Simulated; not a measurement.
# Br8Rb2Ag2, a composed functional: a self-consistent calculation at fixed positions

Program: an electronic-structure code (development build), plane waves with its own PAW datasets. The cell is a known structure type with other elements put in, at an estimated volume, with no exact symmetry. It was generated, and needn't be a real material.

## Input

Lengths are in Å, energies in eV and positions fractional. Keys for the starting density, mixing and convergence are left out.

```yaml
crystal:
  lattice:
    - [-0.02053931, 5.98755365, 0.03750549]
    - [1.39378302, -2.95963682, 6.11431075]
    - [9.80244573, -0.03396529, 0.05110718]
  atoms:
    - { symbol: Br, position: [0.316766, 0.029048, 0.124396] }
    - { symbol: Br, position: [0.791107, 0.93579, 0.359514] }
    - { symbol: Br, position: [0.71909, 0.960362, 0.857013] }
    - { symbol: Br, position: [0.202088, 0.016747, 0.656485] }
    - { symbol: Rb, position: [0.686816, 0.47822, 0.758902] }
    - { symbol: Rb, position: [0.305888, 0.525734, 0.253145] }
    - { symbol: Br, position: [0.170497, 0.394099, 0.921025] }
    - { symbol: Br, position: [0.282562, 0.629094, 0.581873] }
    - { symbol: Br, position: [0.807747, 0.624775, 0.058802] }
    - { symbol: Br, position: [0.678295, 0.369888, 0.421611] }
    - { symbol: Ag, position: [0.006054, 0.016364, 0.995501] }
    - { symbol: Ag, position: [0.527858, 0.015921, 0.50102] }
kpoints:
  mp_grid: { grid: [4, 3, 2], shift: [0.0, 0.5, 0.0] }
magnetization:
  spin_polarized: false
scf:
  occupations: { method: fermi_dirac }
  lower_state_search: "off"
hamiltonian:
  pseudopotentials: { kind: paw }
  xc: { exchange: { rpbe: 0.55, b88: 0.45 }, correlation: pbe }
basis:
  ecutwfc: 420
```

## Result

- Free energy: -44100.3606 eV per cell, -3675.0301 eV per atom (its zero depends on the PAW datasets)
- Energy extrapolated to zero smearing: -44100.3527 eV per cell
- Valence electrons: 112
- k-points at the start of the run: 14
- Spin: not polarised

Electrons near each atom are the smooth valence density's integral over a sphere (radii in Å: Br 1.40, Rb 1.40, Ag 1.40). The spheres may overlap, only waves up to 11 Å⁻¹ are summed, and the values aren't ionic charges.

| Atom | Electrons |
|---|---|
| Br 1 | 6.28 |
| Br 2 | 6.10 |
| Br 3 | 6.39 |
| Br 4 | 6.06 |
| Rb 5 | 7.48 |
| Rb 6 | 7.48 |
| Br 7 | 6.19 |
| Br 8 | 6.14 |
| Br 9 | 6.15 |
| Br 10 | 6.33 |
| Ag 11 | 18.75 |
| Ag 12 | 18.43 |

Long-wave Fourier components of the smooth valence density, as its integral over the cell times exp(-iG·r), in electrons:

| h k l | d, Å | Re | Im |
|---|---|---|---|
| 0 0 1 | 9.551 | 1.56 | 2.36 |
| 0 1 0 | 6.125 | 25.1 | -0.77 |
| 0 1 1 | 5.782 | 1.50 | 0.44 |
| 1 0 0 | 5.406 | -3.95 | 2.37 |
| 1 -1 0 | 5.352 | 5.54 | 1.60 |
| 1 0 1 | 4.899 | 31.5 | -0.70 |
| 1 -1 -1 | 4.898 | 31.1 | -0.54 |
| 0 0 2 | 4.775 | 26.8 | 2.51 |
| 0 1 -1 | 4.698 | -1.67 | -1.03 |
| 1 0 -1 | 4.532 | 36.1 | -4.65 |
| 1 -1 1 | 4.470 | 37.2 | -0.09 |
| 0 1 2 | 4.260 | 36.6 | -4.08 |
| 1 -1 -2 | 3.769 | 9.97 | -2.59 |
| 1 0 2 | 3.752 | -11.8 | 4.02 |

This state isn't known to be the ground state.
